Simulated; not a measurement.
# PdO2W2, HSE06: a self-consistent calculation at fixed positions

Program: an electronic-structure code (development build), plane waves with its own PAW datasets. The cell is a known structure type with other elements put in, at an estimated volume. It was generated, and needn't be a real material.

## Input

Lengths are in Å, energies in eV and positions fractional. Keys for the starting density, mixing and convergence are left out.

```yaml
crystal:
  lattice:
    - [0.0, 2.876284, 0.0]
    - [4.355715, 0.0, 0.0]
    - [2.177857, 1.438142, -4.732084]
  atoms:
    - { symbol: Pd, position: [0.0, 0.0, 0.0], spin: 1.0 }
    - { symbol: O, position: [0.3627, 0.8627, 0.2746] }
    - { symbol: O, position: [0.6373, 0.1373, 0.7254] }
    - { symbol: W, position: [0.35758, 0.35758, 0.28484], spin: 1.0 }
    - { symbol: W, position: [0.64242, 0.64242, 0.71516], spin: 1.0 }
kpoints:
  mp_grid: { grid: [4, 3, 2], shift: [0, 0, 0] }
magnetization:
  spin_polarized: true
scf:
  occupations: { method: gaussian, width: 0.1083 }
hamiltonian:
  pseudopotentials: { kind: paw }
  xc: hse06
basis:
  ecutwfc: 420
```

## Result

The hybrid ran on the mesh above. Its free energy and density were then corrected to a 6×5×4 mesh, by adding the change that a PBE run showed between the two meshes.

- Free energy: -28873.0178 eV per cell, -5774.6036 eV per atom (its zero depends on the PAW datasets)
- Valence electrons: 58
- k-points at the start of the run: 14
- Spin: collinear
- Total spin moment of the cell: about 0.3 μB

Electrons near each atom are the smooth valence density's integral over a sphere (radii in Å: Pd 1.40, O 0.95, W 1.40). The spheres may overlap, only waves up to 11 Å⁻¹ are summed, and the values aren't ionic charges. The spin moments are the program's own, from other spheres that don't overlap.

| Atom | Electrons | Spin moment, μB |
|---|---|---|
| Pd 1 | 18.38 | 0.16 |
| O 2 | 5.84 | 0.01 |
| O 3 | 5.84 | 0.01 |
| W 4 | 12.37 | 0.04 |
| W 5 | 12.37 | 0.04 |

Long-wave Fourier components of the smooth valence density, as its integral over the cell times exp(-iG·r), in electrons:

| h k l | d, Å | Re | Im |
|---|---|---|---|
| 0 0 1 | 4.732 | 8.84 | 0.00 |
| 0 1 1 | 3.957 | 8.35 | 0.00 |
| 0 1 0 | 3.957 | 8.34 | 0.00 |
| 1 0 0 | 2.752 | -2.60 | 0.00 |
| 1 0 1 | 2.752 | -2.60 | 0.00 |
| 0 1 2 | 2.555 | 14.0 | 0.00 |
| 0 1 -1 | 2.555 | 14.0 | 0.00 |
| 1 1 1 | 2.400 | 12.8 | 0.00 |
| 1 -1 0 | 2.400 | 12.8 | 0.00 |
| 0 0 2 | 2.366 | -7.04 | 0.00 |
| 0 2 1 | 2.178 | 24.4 | 0.00 |
| 1 -1 -1 | 2.141 | 7.39 | 0.00 |
| 1 1 0 | 2.141 | 7.39 | 0.00 |
| 1 1 2 | 2.141 | 7.40 | 0.00 |

This state isn't known to be the ground state.
